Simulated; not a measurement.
# Np4Mn8, PBE +U: a self-consistent calculation at fixed positions

Program: an electronic-structure code (development build), plane waves with its own PAW datasets. The cell matches entry 1523177 of the Crystallography Open Database, at 1.018 times its volume per atom.

## Input

Lengths are in Å, energies in eV and positions fractional. Keys for the starting density, mixing and convergence are left out.

```yaml
crystal:
  lattice:
    - [3.63681684, 3.63681684, 7.27363368]
    - [-3.63681684, 3.63681684, 0.0]
    - [3.63681684, 3.63681684, 0.0]
  atoms:
    - { symbol: Np, position: [0.0, 0.0, 0.0], spin: 3.0 }
    - { symbol: Np, position: [0.5, 0.5, 0.0], spin: 3.0 }
    - { symbol: Np, position: [0.25, 0.0, 0.25], spin: 3.0 }
    - { symbol: Np, position: [0.75, 0.5, 0.25], spin: 3.0 }
    - { symbol: Mn, position: [0.125, 0.5, 0.625], spin: 4.5 }
    - { symbol: Mn, position: [0.625, 0.0, 0.625], spin: 4.5 }
    - { symbol: Mn, position: [0.375, 0.75, 0.625], spin: 4.5 }
    - { symbol: Mn, position: [0.875, 0.25, 0.625], spin: 4.5 }
    - { symbol: Mn, position: [0.125, 0.5, 0.125], spin: 4.5 }
    - { symbol: Mn, position: [0.625, 0.0, 0.125], spin: 4.5 }
    - { symbol: Mn, position: [0.375, 0.25, 0.625], spin: 4.5 }
    - { symbol: Mn, position: [0.875, 0.75, 0.625], spin: 4.5 }
kpoints:
  mp_grid: { grid: [3, 4, 4], shift: [0.0, 0.0, 0.5] }
magnetization:
  spin_polarized: true
scf:
  occupations: { method: methfessel_paxton, width: 0.012 }
hamiltonian:
  pseudopotentials: { kind: paw }
  xc: pbe
  hubbard:
    projectors: all-electron-ortho-atomic
    sites: [{ species: Np, l: f, u_eff: 3.84 }]
basis:
  ecutwfc: 420
```

## Result

- Free energy: -89438.8230 eV per cell, -7453.2352 eV per atom (its zero depends on the PAW datasets)
- Energy extrapolated to zero smearing: -89438.8230 eV per cell
- Valence electrons: 180
- k-points at the start of the run: 24 (the crystal's symmetry wasn't imposed)
- Spin: collinear
- Total spin moment of the cell: about 7.5 μB

Electrons near each atom are the smooth valence density's integral over a sphere (radii in Å: Np 1.40, Mn 1.40). The spheres may overlap, only waves up to 11 Å⁻¹ are summed, and the values aren't ionic charges. The spin moments are the program's own, from other spheres that don't overlap.

| Atom | Electrons | Spin moment, μB |
|---|---|---|
| Np 1 | 12.36 | 3.74 |
| Np 2 | 12.36 | 3.74 |
| Np 3 | 12.36 | 3.74 |
| Np 4 | 12.36 | 3.74 |
| Mn 5 | 14.78 | -2.17 |
| Mn 6 | 14.78 | -2.17 |
| Mn 7 | 14.77 | -2.20 |
| Mn 8 | 14.77 | -2.20 |
| Mn 9 | 14.76 | 2.16 |
| Mn 10 | 14.76 | 2.16 |
| Mn 11 | 14.77 | -2.22 |
| Mn 12 | 14.77 | -2.22 |

Long-wave Fourier components of the smooth valence density, as the integral over the cell of the density times exp(-iG·r), in electrons:

| h k l | d, Å | Re | Im |
|---|---|---|---|
| 1 1 0 | 4.199 | -15.6 | 15.6 |
| 1 -1 0 | 4.199 | -15.6 | 15.6 |
| 0 0 1 | 4.199 | -15.7 | 15.7 |
| 2 0 1 | 4.199 | -15.6 | -15.6 |
| 1 1 1 | 3.637 | 0.00 | -0.06 |
| 2 0 0 | 3.637 | 0.00 | 0.06 |
| 1 -1 1 | 3.637 | 0.00 | -0.07 |
| 0 2 0 | 2.572 | 20.4 | 0.00 |
| 1 -1 -1 | 2.572 | 20.4 | 0.00 |
| 1 1 -1 | 2.572 | 20.4 | 0.00 |
| 3 1 1 | 2.572 | 20.4 | 0.00 |
| 3 -1 1 | 2.572 | 20.4 | 0.00 |
| 2 0 2 | 2.572 | 20.4 | 0.00 |
| 0 2 1 | 2.193 | 30.3 | -30.3 |

This state isn't known to be the ground state. An open f shell has many self-consistent states, and a run often ends in a higher one.
